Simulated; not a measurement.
# Zn2Tm4S8, a composed functional: a self-consistent calculation at fixed positions

Program: an electronic-structure code (development build), plane waves with its own PAW datasets. The cell is a known structure type with other elements put in, at an estimated volume. It was generated, and needn't be a real material.

## Input

Lengths are in Å, energies in eV and positions fractional. Keys for the starting density, mixing and convergence are left out.

```yaml
crystal:
  lattice:
    - [0.0, 5.28246, 5.28246]
    - [5.28246, 0.0, 5.28246]
    - [5.28246, 5.28246, 0.0]
  atoms:
    - { symbol: Zn, position: [0.0, 0.0, 0.0] }
    - { symbol: Zn, position: [0.25, 0.25, 0.25] }
    - { symbol: Tm, position: [0.625, 0.625, 0.625] }
    - { symbol: Tm, position: [0.125, 0.625, 0.625] }
    - { symbol: Tm, position: [0.625, 0.625, 0.125] }
    - { symbol: Tm, position: [0.625, 0.125, 0.625] }
    - { symbol: S, position: [0.3849, 0.3849, 0.3849] }
    - { symbol: S, position: [0.4047, 0.8651, 0.8651] }
    - { symbol: S, position: [0.3849, 0.3849, 0.8453] }
    - { symbol: S, position: [0.8651, 0.4047, 0.8651] }
    - { symbol: S, position: [0.8453, 0.3849, 0.3849] }
    - { symbol: S, position: [0.8651, 0.8651, 0.8651] }
    - { symbol: S, position: [0.3849, 0.8453, 0.3849] }
    - { symbol: S, position: [0.8651, 0.8651, 0.4047] }
kpoints:
  mp_grid: { grid: [3, 3, 3], shift: [0.0, 0.0, 0.0] }
magnetization:
  spin_polarized: false
scf:
  occupations: { method: fermi_dirac, width: 0.0135 }
  lower_state_search: "off"
hamiltonian:
  pseudopotentials: { kind: paw }
  xc:
    exchange: { pbe: { weight: 1.0, kappa: 0.884, mu: 0.1179 } }
    correlation: pbesol
basis:
  ecutwfc: 420
```

## Result

- Free energy: -64799.0960 eV per cell, -4628.5069 eV per atom (its zero depends on the PAW datasets)
- Energy extrapolated to zero smearing: -64799.0753 eV per cell
- Valence electrons: 164
- k-points at the start of the run: 4
- Spin: not polarised

Electrons near each atom are the smooth valence density's integral over a sphere (radii in Å: Zn 1.40, Tm 1.40, S 1.32). The spheres may overlap, only waves up to 11 Å⁻¹ are summed, and the values aren't ionic charges.

| Atom | Electrons |
|---|---|
| Zn 1 | 11.02 |
| Zn 2 | 11.02 |
| Tm 3 | 21.24 |
| Tm 4 | 21.24 |
| Tm 5 | 21.24 |
| Tm 6 | 21.24 |
| S 7 | 5.48 |
| S 8 | 5.48 |
| S 9 | 5.48 |
| S 10 | 5.48 |
| S 11 | 5.48 |
| S 12 | 5.48 |
| S 13 | 5.48 |
| S 14 | 5.48 |

Long-wave Fourier components of the smooth valence density, as its integral over the cell times exp(-iG·r), in electrons:

| h k l | d, Å | Re | Im |
|---|---|---|---|
| 0 0 1 | 6.100 | -20.9 | 20.9 |
| 0 1 0 | 6.100 | -20.9 | 20.9 |
| 1 0 0 | 6.100 | -20.9 | 20.9 |
| 1 1 1 | 6.100 | -20.9 | -20.9 |
| 0 1 -1 | 3.735 | 18.9 | 0.00 |
| 1 0 -1 | 3.735 | 18.9 | 0.00 |
| 1 1 2 | 3.735 | 18.9 | 0.00 |
| 1 2 1 | 3.735 | 18.9 | 0.00 |
| 1 -1 0 | 3.735 | 18.9 | 0.00 |
| 2 1 1 | 3.735 | 18.9 | 0.00 |
| 0 1 2 | 3.185 | 31.1 | 31.1 |
| 0 2 1 | 3.185 | 31.1 | 31.1 |
| 1 0 2 | 3.185 | 31.1 | 31.1 |
| 1 2 2 | 3.185 | 31.1 | -31.1 |

This state isn't known to be the ground state.
